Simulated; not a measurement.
# O6W2, a composed functional: a self-consistent calculation at fixed positions

Program: an electronic-structure code (development build), plane waves with its own PAW datasets. The cell is strained, with displaced atoms. It was generated, and needn't be a real material.

## Input

Lengths are in Å, energies in eV and positions fractional. Keys for the starting density, mixing and convergence are left out.

```yaml
crystal:
  lattice:
    - [5.50081717, 0.08130965, -0.02569587]
    - [0.08130965, 5.60537594, -0.01556867]
    - [-0.01731397, -0.01049022, 3.92559969]
  atoms:
    - { symbol: O, position: [0.2634739, 0.25005257, 0.47694653] }
    - { symbol: O, position: [0.74699993, 0.74035482, 0.50579327] }
    - { symbol: W, position: [0.26149702, 0.25294844, 0.91656101] }
    - { symbol: W, position: [0.75625946, 0.74986209, 0.05958411] }
    - { symbol: O, position: [0.97008237, 0.98446937, 0.00390432] }
    - { symbol: O, position: [0.50380813, 0.99704178, 0.00961262] }
    - { symbol: O, position: [0.48789645, 0.5147985, 0.00659822] }
    - { symbol: O, position: [0.00514771, 0.51149951, 0.97779007] }
kpoints:
  mp_grid: { grid: [2, 2, 3], shift: [0, 0, 0] }
magnetization:
  spin_polarized: false
scf:
  occupations: { method: fermi_dirac, width: 0.1101 }
hamiltonian:
  pseudopotentials: { kind: paw }
  xc:
    exchange: pbe
    correlation: pbe
    exx: { coeff: 0.282, omega: 0.297 }
basis:
  ecutwfc: 420
```

## Result

The hybrid ran on the mesh above. Its free energy and density were then corrected to a 4×3×5 mesh, by adding the change that a PBE run showed between the two meshes.

- Free energy: -24174.9366 eV per cell, -3021.8671 eV per atom (its zero depends on the PAW datasets)
- Valence electrons: 64
- k-points at the start of the run: 8
- Spin: not polarised

Electrons near each atom are the smooth valence density's integral over a sphere (radii in Å: O 0.95, W 1.40). The spheres may overlap, only waves up to 11 Å⁻¹ are summed, and the values aren't ionic charges.

| Atom | Electrons |
|---|---|
| O 1 | 5.83 |
| O 2 | 5.84 |
| W 3 | 12.89 |
| W 4 | 13.48 |
| O 5 | 5.77 |
| O 6 | 5.77 |
| O 7 | 5.72 |
| O 8 | 5.77 |

Long-wave Fourier components of the smooth valence density, as its integral over the cell times exp(-iG·r), in electrons:

| h k l | d, Å | Re | Im |
|---|---|---|---|
| 0 1 0 | 5.604 | -0.57 | 1.67 |
| 1 0 0 | 5.499 | -1.02 | 0.70 |
| 1 1 0 | 3.983 | -28.2 | 3.21 |
| 0 0 1 | 3.925 | 26.2 | 0.69 |
| 1 -1 0 | 3.869 | 27.5 | -0.14 |
| 0 1 -1 | 3.223 | -5.56 | 2.70 |
| 1 0 -1 | 3.208 | -5.60 | 0.24 |
| 0 1 1 | 3.207 | 5.93 | 0.79 |
| 1 0 1 | 3.181 | 5.92 | 1.57 |
| 1 1 -1 | 2.810 | -3.03 | 3.45 |
| 0 2 0 | 2.802 | -4.45 | -0.62 |
| 1 1 1 | 2.782 | -3.33 | 1.37 |
| 1 -1 -1 | 2.759 | 2.81 | 1.28 |
| 1 -1 1 | 2.752 | 3.00 | 0.85 |

This state isn't known to be the ground state.
